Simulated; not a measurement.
# CsCdN3O6, a composed functional: a self-consistent calculation at fixed positions

Program: an electronic-structure code (development build), plane waves with its own PAW datasets. The cell is a slab in vacuum. It was generated, and needn't be a real material.

## Input

Lengths are in Å, energies in eV and positions fractional. Keys for the starting density, mixing and convergence are left out.

```yaml
crystal:
  lattice:
    - [5.503781, 0.0, 0.0]
    - [-0.015888, -5.474106, 0.0]
    - [0.0, 0.0, 17.86273]
  atoms:
    - { symbol: Cs, position: [0.947711, 0.98371, 0.032865] }
    - { symbol: Cd, position: [0.487642, 0.528465, 0.193955] }
    - { symbol: "N", position: [0.475255, 0.992459, 0.188902] }
    - { symbol: "N", position: [0.986962, 0.492779, 0.205142] }
    - { symbol: "N", position: [0.525091, 0.522444, 0.024444] }
    - { symbol: O, position: [0.228172, 0.003571, 0.18816] }
    - { symbol: O, position: [0.755394, 0.008161, 0.191631] }
    - { symbol: O, position: [0.002823, 0.519848, 0.099814] }
    - { symbol: O, position: [0.967009, 0.516212, 0.268004] }
    - { symbol: O, position: [0.478108, 0.247372, 0.039284] }
    - { symbol: O, position: [0.480628, 0.769536, 0.043455] }
kpoints:
  mp_grid: { grid: [3, 4, 1], shift: [0.0, 0.0, 0.0] }
magnetization:
  spin_polarized: false
scf:
  occupations: { method: fermi_dirac, width: 0.1244 }
  lower_state_search: "off"
hamiltonian:
  pseudopotentials: { kind: paw }
  xc: { exchange: pbe, correlation: pbe }
basis:
  ecutwfc: 420
```

## Result

- Free energy: -18459.6571 eV per cell, -1678.1506 eV per atom (its zero depends on the PAW datasets)
- Energy extrapolated to zero smearing: -18459.4130 eV per cell
- Valence electrons: 80
- k-points at the start of the run: 7
- Spin: not polarised

Electrons near each atom are the smooth valence density's integral over a sphere (radii in Å: Cs 1.40, Cd 1.40, N 1.02, O 0.95). The spheres may overlap, only waves up to 11 Å⁻¹ are summed, and the values aren't ionic charges.

| Atom | Electrons |
|---|---|
| Cs 1 | 6.71 |
| Cd 2 | 18.49 |
| N 3 | 4.93 |
| N 4 | 5.56 |
| N 5 | 4.78 |
| O 6 | 5.59 |
| O 7 | 5.39 |
| O 8 | 5.29 |
| O 9 | 6.07 |
| O 10 | 5.41 |
| O 11 | 5.56 |

Long-wave Fourier components of the smooth valence density, as its integral over the cell times exp(-iG·r), in electrons:

| h k l | d, Å | Re | Im |
|---|---|---|---|
| 0 0 1 | 17.863 | 43.5 | -53.9 |
| 0 0 2 | 8.931 | -12.2 | -40.7 |
| 0 0 3 | 5.954 | -15.4 | 4.19 |
| 1 0 0 | 5.504 | -14.7 | 0.77 |
| 0 1 0 | 5.474 | -14.3 | 5.05 |
| 1 0 1 | 5.260 | -11.2 | 9.12 |
| 1 0 -1 | 5.260 | -10.8 | -8.40 |
| 0 1 1 | 5.234 | 0.92 | 16.0 |
| 0 1 -1 | 5.234 | -6.60 | -11.0 |
| 1 0 2 | 4.686 | -1.28 | 11.9 |
| 1 0 -2 | 4.686 | 1.39 | -9.94 |
| 0 1 2 | 4.667 | 13.2 | 3.81 |
| 0 1 -2 | 4.667 | 7.61 | -6.64 |
| 0 0 4 | 4.466 | 17.5 | 13.5 |

This state isn't known to be the ground state.
